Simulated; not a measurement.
# TeP2, Hartree-Fock: a self-consistent calculation at fixed positions

Program: an electronic-structure code (development build), plane waves with its own PAW datasets. The cell is a known structure type with other elements put in, at an estimated volume. It was generated, and needn't be a real material.

## Input

Lengths are in Å, energies in eV and positions fractional. Keys for the starting density, mixing and convergence are left out.

```yaml
crystal:
  lattice:
    - [0.0, 3.132684, 3.132684]
    - [3.132684, 0.0, 3.132684]
    - [3.132684, 3.132684, 0.0]
  atoms:
    - { symbol: Te, position: [0.0, 0.0, 0.0] }
    - { symbol: P, position: [0.25, 0.25, 0.25] }
    - { symbol: P, position: [0.75, 0.75, 0.75] }
kpoints:
  mp_grid: { grid: [3, 3, 3], shift: [0, 0, 0] }
magnetization:
  spin_polarized: false
scf:
  occupations: { method: fermi_dirac }
hamiltonian:
  pseudopotentials: { kind: paw }
  xc: hf
basis:
  ecutwfc: 420
```

## Result

The hybrid ran on the mesh above. Its free energy and density were then corrected to a 5×5×5 mesh, by adding the change that a PBE run showed between the two meshes.

- Free energy: -8395.5000 eV per cell, -2798.5000 eV per atom (its zero depends on the PAW datasets)
- Valence electrons: 26
- k-points at the start of the run: 4
- Spin: not polarised

Electrons near each atom are the smooth valence density's integral over a sphere (radii in Å: Te 1.40, P 1.39). The spheres may overlap, only waves up to 11 Å⁻¹ are summed, and the values aren't ionic charges.

| Atom | Electrons |
|---|---|
| Te 1 | 14.00 |
| P 2 | 4.38 |
| P 3 | 4.38 |

Long-wave Fourier components of the smooth valence density, as its integral over the cell times exp(-iG·r), in electrons:

| h k l | d, Å | Re | Im |
|---|---|---|---|
| 0 0 1 | 3.617 | 10.7 | 0.00 |
| 0 1 0 | 3.617 | 10.7 | 0.00 |
| 1 0 0 | 3.617 | 10.7 | 0.00 |
| 1 1 1 | 3.617 | 10.7 | 0.00 |
| 0 1 1 | 3.133 | 5.81 | 0.00 |
| 1 0 1 | 3.133 | 5.81 | 0.00 |
| 1 1 0 | 3.133 | 5.81 | 0.00 |
| 0 1 -1 | 2.215 | 7.96 | 0.00 |
| 1 0 -1 | 2.215 | 7.96 | 0.00 |
| 1 1 2 | 2.215 | 7.96 | 0.00 |
| 1 2 1 | 2.215 | 7.96 | 0.00 |
| 1 -1 0 | 2.215 | 7.96 | 0.00 |
| 2 1 1 | 2.215 | 7.96 | 0.00 |
| 0 1 2 | 1.889 | 5.44 | 0.00 |

A later search on this cell and these settings reached a lower state, so the state above isn't the ground state.
